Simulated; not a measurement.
# Se20Ti5Zr5, PBE: a self-consistent calculation at fixed positions

Program: an electronic-structure code (development build), plane waves with its own PAW datasets. The cell is a slab in vacuum. It was generated, and needn't be a real material.

## Input

Lengths are in Å, energies in eV and positions fractional. Keys for the starting density, mixing and convergence are left out.

```yaml
crystal:
  lattice:
    - [5.964983, 0.0, 0.0]
    - [-0.22646, 5.858281, 0.0]
    - [0.0, 0.0, 30.738197]
  atoms:
    - { symbol: Se, position: [0.344137, 0.285125, 0.092746] }
    - { symbol: Se, position: [0.348138, 0.312779, 0.212305] }
    - { symbol: Se, position: [0.337358, 0.347378, 0.332733] }
    - { symbol: Se, position: [0.351646, 0.394534, 0.46183] }
    - { symbol: Se, position: [0.363192, 0.394095, 0.579557] }
    - { symbol: Se, position: [0.688715, 0.777403, 0.092179] }
    - { symbol: Se, position: [0.680261, 0.823462, 0.210956] }
    - { symbol: Se, position: [0.645182, 0.884891, 0.33895] }
    - { symbol: Se, position: [0.69994, 0.888482, 0.458134] }
    - { symbol: Se, position: [0.704229, 0.941824, 0.581375] }
    - { symbol: Ti, position: [0.004578, 0.015369, 0.093398], spin: 1.0 }
    - { symbol: Ti, position: [0.027755, 0.073738, 0.212504], spin: 1.0 }
    - { symbol: Ti, position: [0.016038, 0.089962, 0.328351], spin: 1.0 }
    - { symbol: Ti, position: [0.020096, 0.127761, 0.460279], spin: 1.0 }
    - { symbol: Ti, position: [0.015126, 0.182952, 0.575809], spin: 1.0 }
    - { symbol: Se, position: [0.849175, 0.261488, 0.033781] }
    - { symbol: Se, position: [0.857341, 0.305985, 0.153739] }
    - { symbol: Se, position: [0.817539, 0.304617, 0.277787] }
    - { symbol: Se, position: [0.847245, 0.371958, 0.390667] }
    - { symbol: Se, position: [0.87982, 0.38835, 0.51466] }
    - { symbol: Se, position: [0.159451, 0.753475, 0.02765] }
    - { symbol: Se, position: [0.147342, 0.789236, 0.149488] }
    - { symbol: Se, position: [0.159402, 0.850719, 0.274987] }
    - { symbol: Se, position: [0.173945, 0.867631, 0.395865] }
    - { symbol: Se, position: [0.199944, 0.895216, 0.518165] }
    - { symbol: Zr, position: [0.491675, 0.008237, 0.030402] }
    - { symbol: Zr, position: [0.500126, 0.035526, 0.150138] }
    - { symbol: Zr, position: [0.499189, 0.080979, 0.276913] }
    - { symbol: Zr, position: [0.503633, 0.089116, 0.400646] }
    - { symbol: Zr, position: [0.52573, 0.159779, 0.512018] }
kpoints:
  mp_grid: { grid: [3, 3, 1], shift: [0.5, 0.0, 0.0] }
magnetization:
  spin_polarized: true
scf:
  occupations: { method: fermi_dirac }
hamiltonian:
  pseudopotentials: { kind: paw }
  xc: pbe
basis:
  ecutwfc: 420
```

## Result

- Free energy: -142823.2760 eV per cell, -4760.7759 eV per atom (its zero depends on the PAW datasets)
- Energy extrapolated to zero smearing: -142823.1740 eV per cell
- Valence electrons: 440
- k-points at the start of the run: 5
- Spin: collinear, with every site's spin moment under 0.01 μB

Electrons near each atom are the smooth valence density's integral over a sphere (radii in Å: Se 1.40, Ti 1.40, Zr 1.40). The spheres may overlap, only waves up to 11 Å⁻¹ are summed, and the values aren't ionic charges.

| Atom | Electrons |
|---|---|
| Se 1 | 15.17 |
| Se 2 | 15.23 |
| Se 3 | 15.19 |
| Se 4 | 15.30 |
| Se 5 | 15.05 |
| Se 6 | 15.26 |
| Se 7 | 15.18 |
| Se 8 | 15.40 |
| Se 9 | 15.37 |
| Se 10 | 15.09 |
| Ti 11 | 11.20 |
| Ti 12 | 11.11 |
| Ti 13 | 11.25 |
| Ti 14 | 11.14 |
| Ti 15 | 11.02 |
| Se 16 | 15.04 |
| Se 17 | 15.10 |
| Se 18 | 15.39 |
| Se 19 | 15.02 |
| Se 20 | 15.29 |
| Se 21 | 15.06 |
| Se 22 | 15.23 |
| Se 23 | 15.36 |
| Se 24 | 15.25 |
| Se 25 | 15.15 |
| Zr 26 | 10.08 |
| Zr 27 | 10.32 |
| Zr 28 | 10.64 |
| Zr 29 | 10.45 |
| Zr 30 | 10.48 |

Long-wave Fourier components of the smooth valence density, as its integral over the cell times exp(-iG·r), in electrons:

| h k l | d, Å | Re | Im |
|---|---|---|---|
| 0 0 1 | 30.738 | -73.0 | -204 |
| 0 0 2 | 15.369 | 57.1 | -47.0 |
| 0 0 3 | 10.246 | -35.8 | -21.7 |
| 0 0 4 | 7.684 | 10.9 | -57.9 |
| 0 0 5 | 6.148 | -2.98 | 1.92 |
| 1 0 0 | 5.960 | 9.29 | -1.81 |
| 0 1 0 | 5.858 | 85.7 | -55.6 |
| 1 0 1 | 5.851 | 5.96 | -4.54 |
| 1 0 -1 | 5.851 | 7.78 | 5.39 |
| 0 1 1 | 5.755 | -27.1 | -14.3 |
| 0 1 -1 | 5.755 | 11.2 | 79.0 |
| 1 0 2 | 5.557 | 7.63 | -5.21 |
| 1 0 -2 | 5.557 | 3.87 | 2.27 |
| 0 1 2 | 5.474 | 0.89 | -13.0 |

This state isn't known to be the ground state.
